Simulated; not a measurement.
# PrBa, r2SCAN: a self-consistent calculation at fixed positions

Program: an electronic-structure code (development build), plane waves with its own PAW datasets. The cell is a known structure type with other elements put in, at an estimated volume. It was generated, and needn't be a real material.

## Input

Lengths are in Å, energies in eV and positions fractional. Keys for the starting density, mixing and convergence are left out.

```yaml
crystal:
  lattice:
    - [0.0, 3.13622645, 3.13622645]
    - [3.13622645, 0.0, 3.13622645]
    - [3.13622645, 3.13622645, 0.0]
  atoms:
    - { symbol: Pr, position: [0.0, 0.0, 0.0] }
    - { symbol: Ba, position: [0.5, 0.5, 0.5] }
kpoints:
  mp_grid: { grid: [5, 5, 5], shift: [0.0, 0.0, 0.0] }
magnetization:
  spin_polarized: false
scf:
  occupations: { method: fermi_dirac }
  lower_state_search: standard
hamiltonian:
  pseudopotentials: { kind: paw }
  xc: r2scan
basis:
  ecutwfc: 500
```

## Result

- Free energy: -12910.1663 eV per cell, -6455.0831 eV per atom (its zero depends on the PAW datasets)
- Energy extrapolated to zero smearing: -12910.0125 eV per cell
- Valence electrons: 23
- k-points at the start of the run: 63 (the crystal's symmetry wasn't imposed)
- Spin: not polarised

Electrons near each atom are the smooth valence density's integral over a sphere (radii in Å: Pr 1.40, Ba 1.40). The spheres may overlap, only waves up to 11 Å⁻¹ are summed, and the values aren't ionic charges.

| Atom | Electrons |
|---|---|
| Pr 1 | 10.66 |
| Ba 2 | 7.67 |

Long-wave Fourier components of the smooth valence density, as its integral over the cell times exp(-iG·r), in electrons:

| h k l | d, Å | Re | Im |
|---|---|---|---|
| 0 0 1 | 3.621 | 2.46 | 0.00 |
| 0 1 0 | 3.621 | 2.46 | 0.00 |
| 1 0 0 | 3.621 | 2.46 | 0.00 |
| 1 1 1 | 3.621 | 2.46 | 0.00 |
| 0 1 1 | 3.136 | 9.42 | 0.00 |
| 1 0 1 | 3.136 | 9.42 | 0.00 |
| 1 1 0 | 3.136 | 9.42 | 0.00 |
| 0 1 -1 | 2.218 | 4.76 | 0.00 |
| 1 0 -1 | 2.218 | 4.76 | 0.00 |
| 1 1 2 | 2.218 | 4.76 | 0.00 |
| 1 2 1 | 2.218 | 4.76 | 0.00 |
| 1 -1 0 | 2.218 | 4.76 | 0.00 |
| 2 1 1 | 2.218 | 4.76 | 0.00 |
| 0 1 2 | 1.891 | 1.40 | 0.00 |

This state isn't known to be the ground state.
